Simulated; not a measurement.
# Ag2K4F8, r2SCAN: a self-consistent calculation at fixed positions

Program: an electronic-structure code (development build), plane waves with its own PAW datasets. The cell matches entry 7200988 of the Crystallography Open Database, at 0.971 times its volume per atom.

## Input

Lengths are in Å, energies in eV and positions fractional. Keys for the starting density, mixing and convergence are left out.

```yaml
crystal:
  lattice:
    - [6.121711, 0.0, 0.0]
    - [3.060855, -6.254404, 0.0]
    - [0.0, 0.0, -6.373233]
  atoms:
    - { symbol: Ag, position: [0.5, 0.0, 0.5] }
    - { symbol: Ag, position: [0.0, 0.0, 0.0] }
    - { symbol: K, position: [0.14307, 0.71386, 0.481] }
    - { symbol: K, position: [0.35693, 0.28614, 0.981] }
    - { symbol: K, position: [0.85693, 0.28614, 0.519] }
    - { symbol: K, position: [0.64307, 0.71386, 0.019] }
    - { symbol: F, position: [0.6611, 0.6778, 0.4301] }
    - { symbol: F, position: [0.8389, 0.3222, 0.9301] }
    - { symbol: F, position: [0.3389, 0.3222, 0.5699] }
    - { symbol: F, position: [0.1611, 0.6778, 0.0699] }
    - { symbol: F, position: [0.2782, 0.9436, 0.75] }
    - { symbol: F, position: [0.2218, 0.0564, 0.25] }
    - { symbol: F, position: [0.7218, 0.0564, 0.25] }
    - { symbol: F, position: [0.7782, 0.9436, 0.75] }
kpoints:
  mp_grid: { grid: [4, 3, 3], shift: [0.0, 0.0, 0.0] }
magnetization:
  spin_polarized: false
scf:
  occupations: { method: tetrahedron }
  lower_state_search: "off"
hamiltonian:
  pseudopotentials: { kind: paw }
  xc: r2scan
basis:
  ecutwfc: 500
```

## Result

- Free energy: -27864.3425 eV per cell, -1990.3102 eV per atom (its zero depends on the PAW datasets)
- Valence electrons: 130
- k-points at the start of the run: 14
- Spin: not polarised

Electrons near each atom are the smooth valence density's integral over a sphere (radii in Å: Ag 1.40, K 1.40, F 0.96). The spheres may overlap, only waves up to 11 Å⁻¹ are summed, and the values aren't ionic charges.

| Atom | Electrons |
|---|---|
| Ag 1 | 18.04 |
| Ag 2 | 18.04 |
| K 3 | 7.84 |
| K 4 | 7.84 |
| K 5 | 7.84 |
| K 6 | 7.84 |
| F 7 | 6.71 |
| F 8 | 6.71 |
| F 9 | 6.71 |
| F 10 | 6.71 |
| F 11 | 6.70 |
| F 12 | 6.70 |
| F 13 | 6.70 |
| F 14 | 6.70 |

Long-wave Fourier components of the smooth valence density, as the integral over the cell of the density times exp(-iG·r), in electrons:

| h k l | d, Å | Re | Im |
|---|---|---|---|
| 0 1 0 | 6.254 | 40.6 | 0.00 |
| 0 1 1 | 4.464 | 4.00 | 0.00 |
| 0 1 -1 | 4.464 | -4.00 | 0.00 |
| 1 0 1 | 4.163 | 26.3 | 0.00 |
| 1 0 -1 | 4.163 | 26.3 | 0.00 |
| 1 1 1 | 4.163 | 26.3 | 0.00 |
| 1 1 -1 | 4.163 | 26.3 | 0.00 |
| 0 0 2 | 3.187 | 38.6 | 0.00 |
| 0 2 0 | 3.127 | 10.1 | 0.00 |
| 2 1 0 | 3.061 | 46.1 | 0.00 |
| 1 2 1 | 3.031 | 23.5 | 0.00 |
| 1 2 -1 | 3.031 | 23.5 | 0.00 |
| 1 -1 1 | 3.031 | 23.5 | 0.00 |
| 1 -1 -1 | 3.031 | 23.5 | 0.00 |

This state isn't known to be the ground state.
